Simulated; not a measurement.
# In4Tl4S8, r2SCAN: a self-consistent calculation at fixed positions

Program: an electronic-structure code (development build), plane waves with its own PAW datasets. The cell is a slab in vacuum. It was generated, and needn't be a real material.

## Input

Lengths are in Å, energies in eV and positions fractional. Keys for the starting density, mixing and convergence are left out.

```yaml
crystal:
  lattice:
    - [7.678603, 0.0, 0.0]
    - [0.753956, -3.727627, 0.0]
    - [0.0, 0.0, 29.33125133]
  atoms:
    - { symbol: In, position: [0.539419, 0.89098, 0.36434904] }
    - { symbol: In, position: [0.595448, 0.398725, 0.4776616] }
    - { symbol: In, position: [0.671849, 0.92809, 0.59185949] }
    - { symbol: In, position: [0.74582, 0.332784, 0.7102067] }
    - { symbol: Tl, position: [0.063544, 0.066373, 0.32271407] }
    - { symbol: Tl, position: [0.128679, 0.646402, 0.42789841] }
    - { symbol: Tl, position: [0.162095, 0.997354, 0.54243211] }
    - { symbol: Tl, position: [0.249878, 0.576092, 0.64843393] }
    - { symbol: S, position: [0.729495, 0.86115, 0.2897933] }
    - { symbol: S, position: [0.825227, 0.276036, 0.40659204] }
    - { symbol: S, position: [0.83559, 0.751127, 0.50315801] }
    - { symbol: S, position: [0.940627, 0.242092, 0.62364901] }
    - { symbol: S, position: [0.330942, 0.521464, 0.34786449] }
    - { symbol: S, position: [0.384907, 0.98058, 0.44529543] }
    - { symbol: S, position: [0.4908, 0.405066, 0.5629159] }
    - { symbol: S, position: [0.518217, 0.940172, 0.66798406] }
kpoints:
  mp_grid: { grid: [3, 5, 1], shift: [0.0, 0.0, 0.0] }
magnetization:
  spin_polarized: false
scf:
  occupations: { method: fermi_dirac, width: 0.0237 }
  lower_state_search: "off"
hamiltonian:
  pseudopotentials: { kind: paw }
  xc: r2scan
efield:
  axis: 3
  dipole_correction: true
  amplitude: -0.259
basis:
  ecutwfc: 500
```

## Result

- Free energy: -75532.4416 eV per cell, -4720.7776 eV per atom (its zero depends on the PAW datasets)
- Energy extrapolated to zero smearing: -75532.4330 eV per cell
- Valence electrons: 152
- k-points at the start of the run: 8
- Spin: not polarised

Electrons near each atom are the smooth valence density's integral over a sphere (radii in Å: In 1.40, Tl 1.40, S 1.32). The spheres may overlap, only waves up to 11 Å⁻¹ are summed, and the values aren't ionic charges.

| Atom | Electrons |
|---|---|
| In 1 | 11.37 |
| In 2 | 11.33 |
| In 3 | 11.49 |
| In 4 | 11.27 |
| Tl 5 | 11.19 |
| Tl 6 | 11.25 |
| Tl 7 | 11.18 |
| Tl 8 | 11.22 |
| S 9 | 4.99 |
| S 10 | 5.17 |
| S 11 | 5.25 |
| S 12 | 5.21 |
| S 13 | 5.41 |
| S 14 | 5.39 |
| S 15 | 5.50 |
| S 16 | 5.34 |

Long-wave Fourier components of the smooth valence density, as the integral over the cell of the density times exp(-iG·r), in electrons:

| h k l | d, Å | Re | Im |
|---|---|---|---|
| 0 0 1 | 29.331 | -107 | 0.47 |
| 0 0 2 | 14.666 | 18.4 | 1.91 |
| 0 0 3 | 9.777 | 30.6 | -3.52 |
| 1 0 0 | 7.526 | -9.71 | 6.18 |
| 0 0 4 | 7.333 | -19.0 | 0.67 |
| 1 0 1 | 7.290 | -0.27 | -4.51 |
| 1 0 -1 | 7.290 | 17.0 | 5.58 |
| 1 0 2 | 6.696 | 1.65 | -4.40 |
| 1 0 -2 | 6.696 | -11.0 | -10.3 |
| 1 0 3 | 5.964 | 1.23 | 2.26 |
| 1 0 -3 | 5.964 | -1.73 | -4.77 |
| 0 0 5 | 5.866 | -8.02 | 2.47 |
| 1 0 4 | 5.252 | 1.55 | 8.19 |
| 1 0 -4 | 5.252 | 5.61 | 18.6 |

This state isn't known to be the ground state.
